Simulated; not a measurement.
# Ag2F6Rb2Sb2, a composed functional: a self-consistent calculation at fixed positions

Program: an electronic-structure code (development build), plane waves with its own PAW datasets. The cell is a known structure type with other elements put in, at an estimated volume. It was generated, and needn't be a real material.

## Input

Lengths are in Å, energies in eV and positions fractional. Keys for the starting density, mixing and convergence are left out.

```yaml
crystal:
  lattice:
    - [7.414103, 0.0, 0.0]
    - [-1.010268, 4.150573, 0.0]
    - [-2.919726, -2.314862, 7.698855]
  atoms:
    - { symbol: Ag, position: [0.7687, 0.4343, 0.0704] }
    - { symbol: Ag, position: [0.2313, 0.5657, 0.9296] }
    - { symbol: F, position: [0.435, 0.403, 0.32] }
    - { symbol: F, position: [0.565, 0.597, 0.68] }
    - { symbol: Rb, position: [0.6864, 0.0097, 0.3447] }
    - { symbol: Rb, position: [0.3136, 0.9903, 0.6553] }
    - { symbol: Sb, position: [0.1626, 0.3091, 0.2099] }
    - { symbol: Sb, position: [0.8374, 0.6909, 0.7901] }
    - { symbol: F, position: [0.125, 0.306, 0.415] }
    - { symbol: F, position: [0.875, 0.694, 0.585] }
    - { symbol: F, position: [0.236, 0.764, 0.301] }
    - { symbol: F, position: [0.764, 0.236, 0.699] }
kpoints:
  mp_grid: { grid: [3, 5, 3], shift: [0.0, 0.5, 0.5] }
magnetization:
  spin_polarized: false
scf:
  occupations: { method: fermi_dirac }
  lower_state_search: "off"
hamiltonian:
  pseudopotentials: { kind: paw }
  xc: { exchange: pbe, correlation: lda }
total_charge: -2
basis:
  ecutwfc: 420
```

## Result

- Free energy: -39880.8210 eV per cell, -3323.4018 eV per atom (its zero depends on the PAW datasets)
- Energy extrapolated to zero smearing: -39880.7411 eV per cell
- Valence electrons: 130
- k-points at the start of the run: 23
- Spin: not polarised

Electrons near each atom are the smooth valence density's integral over a sphere (radii in Å: Ag 1.40, F 0.96, Rb 1.40, Sb 1.40). The spheres may overlap, only waves up to 11 Å⁻¹ are summed, and the values aren't ionic charges.

| Atom | Electrons |
|---|---|
| Ag 1 | 18.15 |
| Ag 2 | 18.15 |
| F 3 | 6.88 |
| F 4 | 6.88 |
| Rb 5 | 7.55 |
| Rb 6 | 7.55 |
| Sb 7 | 14.17 |
| Sb 8 | 14.17 |
| F 9 | 6.84 |
| F 10 | 6.84 |
| F 11 | 6.88 |
| F 12 | 6.88 |

Long-wave Fourier components of the smooth valence density, as its integral over the cell times exp(-iG·r), in electrons:

| h k l | d, Å | Re | Im |
|---|---|---|---|
| 0 0 1 | 7.699 | 8.89 | 0.00 |
| 1 0 0 | 6.595 | 10.4 | 0.00 |
| 1 0 -1 | 6.453 | 24.5 | 0.00 |
| 1 0 1 | 4.237 | -11.0 | 0.00 |
| 1 0 -2 | 4.125 | -18.8 | 0.00 |
| 0 1 -1 | 4.037 | 0.34 | 0.00 |
| 1 -1 0 | 4.028 | -1.96 | 0.00 |
| 0 1 0 | 3.975 | -37.1 | 0.00 |
| 0 0 2 | 3.849 | -14.9 | 0.00 |
| 1 -1 1 | 3.639 | 1.04 | 0.00 |
| 2 0 -1 | 3.600 | -2.38 | 0.00 |
| 1 -1 -1 | 3.504 | -26.1 | 0.00 |
| 2 0 0 | 3.297 | -44.6 | 0.00 |
| 0 1 -2 | 3.277 | -0.97 | 0.00 |

This state isn't known to be the ground state.
